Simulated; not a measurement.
# Zn2In4S8, RPBE: a self-consistent calculation at fixed positions

Program: an electronic-structure code (development build), plane waves with its own PAW datasets. The cell is disordered. It was generated, and needn't be a real material.

## Input

Lengths are in Å, energies in eV and positions fractional. Keys for the starting density, mixing and convergence are left out.

```yaml
crystal:
  lattice:
    - [6.352437, 0.931223, 0.738434]
    - [-0.188798, 7.614354, 1.031607]
    - [0.104994, 0.589434, 6.505093]
  atoms:
    - { symbol: Zn, position: [0.94194, 0.263882, 0.764264] }
    - { symbol: Zn, position: [0.546175, 0.422254, 0.631464] }
    - { symbol: In, position: [0.550426, 0.775563, 0.910155] }
    - { symbol: In, position: [0.441451, 0.382217, 0.095219] }
    - { symbol: In, position: [0.803556, 0.98939, 0.130211] }
    - { symbol: In, position: [0.105457, 0.137939, 0.367082] }
    - { symbol: S, position: [0.538088, 0.119849, 0.471349] }
    - { symbol: S, position: [0.234195, 0.796723, 0.262436] }
    - { symbol: S, position: [0.926035, 0.670247, 0.666878] }
    - { symbol: S, position: [0.181868, 0.470296, 0.455247] }
    - { symbol: S, position: [0.345506, 0.136042, 0.85559] }
    - { symbol: S, position: [0.782302, 0.625484, 0.326815] }
    - { symbol: S, position: [0.995764, 0.466693, 0.040934] }
    - { symbol: S, position: [0.137758, 0.894236, 0.775041] }
kpoints:
  mp_grid: { grid: [3, 3, 3], shift: [0.5, 0.0, 0.5] }
magnetization:
  spin_polarized: false
scf:
  occupations: { method: fermi_dirac }
  lower_state_search: "off"
hamiltonian:
  pseudopotentials: { kind: paw }
  xc: rpbe
basis:
  ecutwfc: 420
```

## Result

- Free energy: -36314.7313 eV per cell, -2593.9094 eV per atom (its zero depends on the PAW datasets)
- Energy extrapolated to zero smearing: -36314.6046 eV per cell
- Valence electrons: 124
- k-points at the start of the run: 14
- Spin: not polarised

Electrons near each atom are the smooth valence density's integral over a sphere (radii in Å: Zn 1.40, In 1.40, S 1.32). The spheres may overlap, only waves up to 11 Å⁻¹ are summed, and the values aren't ionic charges.

| Atom | Electrons |
|---|---|
| Zn 1 | 10.96 |
| Zn 2 | 10.91 |
| In 3 | 11.27 |
| In 4 | 11.30 |
| In 5 | 11.27 |
| In 6 | 11.29 |
| S 7 | 5.11 |
| S 8 | 5.08 |
| S 9 | 5.03 |
| S 10 | 5.14 |
| S 11 | 5.13 |
| S 12 | 5.08 |
| S 13 | 5.06 |
| S 14 | 5.07 |

Long-wave Fourier components of the smooth valence density, as its integral over the cell times exp(-iG·r), in electrons:

| h k l | d, Å | Re | Im |
|---|---|---|---|
| 0 1 0 | 7.451 | -1.92 | -13.8 |
| 1 0 0 | 6.361 | -0.29 | 1.09 |
| 0 0 1 | 6.325 | 6.23 | 2.18 |
| 0 1 1 | 5.407 | 7.02 | 0.91 |
| 1 1 0 | 5.112 | 3.63 | -4.04 |
| 1 0 1 | 4.772 | -12.4 | 2.56 |
| 1 -1 0 | 4.603 | 17.7 | 4.49 |
| 1 1 1 | 4.534 | 11.7 | 4.43 |
| 0 1 -1 | 4.393 | 3.08 | 15.7 |
| 1 0 -1 | 4.244 | -3.53 | 9.49 |
| 1 -1 -1 | 3.802 | -3.12 | 22.1 |
| 0 2 0 | 3.726 | -2.08 | 8.17 |
| 1 -1 1 | 3.647 | 3.26 | 5.72 |
| 1 1 -1 | 3.584 | -16.9 | 0.87 |

This state isn't known to be the ground state.
